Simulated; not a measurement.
# Mn3O8Ag2, LDA: a self-consistent calculation at fixed positions

Program: an electronic-structure code (development build), plane waves with its own PAW datasets. The cell is a known structure type with other elements put in, at an estimated volume. It was generated, and needn't be a real material.

## Input

Lengths are in Å, energies in eV and positions fractional. Keys for the starting density, mixing and convergence are left out.

```yaml
crystal:
  lattice:
    - [0.0, 5.769917, 0.0]
    - [5.367573, -2.884959, 0.0]
    - [1.63635, 0.0, -4.618338]
  atoms:
    - { symbol: Mn, position: [0.261, 0.0, 0.0] }
    - { symbol: Mn, position: [0.739, 0.0, 0.0] }
    - { symbol: O, position: [0.082, 0.164, 0.101] }
    - { symbol: O, position: [0.918, 0.836, 0.899] }
    - { symbol: Mn, position: [0.0, 0.0, 0.5] }
    - { symbol: O, position: [0.324, 0.182, 0.61] }
    - { symbol: O, position: [0.142, 0.818, 0.39] }
    - { symbol: O, position: [0.676, 0.818, 0.39] }
    - { symbol: O, position: [0.858, 0.182, 0.61] }
    - { symbol: Ag, position: [0.7202, 0.4404, 0.343] }
    - { symbol: Ag, position: [0.2798, 0.5596, 0.657] }
    - { symbol: O, position: [0.601, 0.202, 0.066] }
    - { symbol: O, position: [0.399, 0.798, 0.934] }
kpoints:
  mp_grid: { grid: [4, 4, 4], shift: [0.0, 0.0, 0.5] }
magnetization:
  spin_polarized: false
scf:
  occupations: { method: gaussian, width: 0.0763 }
  lower_state_search: "off"
hamiltonian:
  pseudopotentials: { kind: paw }
  xc: lda
basis:
  ecutwfc: 420
```

## Result

- Free energy: -30874.9136 eV per cell, -2374.9934 eV per atom (its zero depends on the PAW datasets)
- Energy extrapolated to zero smearing: -30874.8840 eV per cell
- Valence electrons: 131
- k-points at the start of the run: 20
- Spin: not polarised

Electrons near each atom are the smooth valence density's integral over a sphere (radii in Å: Mn 1.40, O 0.95, Ag 1.40). The spheres may overlap, only waves up to 11 Å⁻¹ are summed, and the values aren't ionic charges.

| Atom | Electrons |
|---|---|
| Mn 1 | 16.46 |
| Mn 2 | 16.46 |
| O 3 | 5.72 |
| O 4 | 5.72 |
| Mn 5 | 16.58 |
| O 6 | 5.65 |
| O 7 | 5.65 |
| O 8 | 5.65 |
| O 9 | 5.65 |
| Ag 10 | 17.99 |
| Ag 11 | 17.99 |
| O 12 | 5.62 |
| O 13 | 5.62 |

Long-wave Fourier components of the smooth valence density, as its integral over the cell times exp(-iG·r), in electrons:

| h k l | d, Å | Re | Im |
|---|---|---|---|
| 0 1 0 | 5.059 | 26.0 | 0.00 |
| 1 0 0 | 5.012 | 7.60 | 0.00 |
| 1 -1 0 | 5.012 | 7.60 | 0.00 |
| 0 0 1 | 4.618 | -2.97 | 0.00 |
| 0 1 1 | 4.175 | 21.5 | 0.00 |
| 1 0 1 | 3.717 | 11.8 | 0.00 |
| 1 -1 -1 | 3.717 | 11.8 | 0.00 |
| 1 -1 1 | 3.147 | -32.3 | 0.00 |
| 1 0 -1 | 3.147 | -32.3 | 0.00 |
| 0 1 -1 | 2.955 | 28.6 | 0.00 |
| 1 1 0 | 2.912 | 24.6 | 0.00 |
| 1 -2 0 | 2.912 | 24.6 | 0.00 |
| 2 -1 0 | 2.885 | 15.1 | 0.00 |
| 1 1 1 | 2.864 | -33.4 | 0.00 |

This state isn't known to be the ground state.
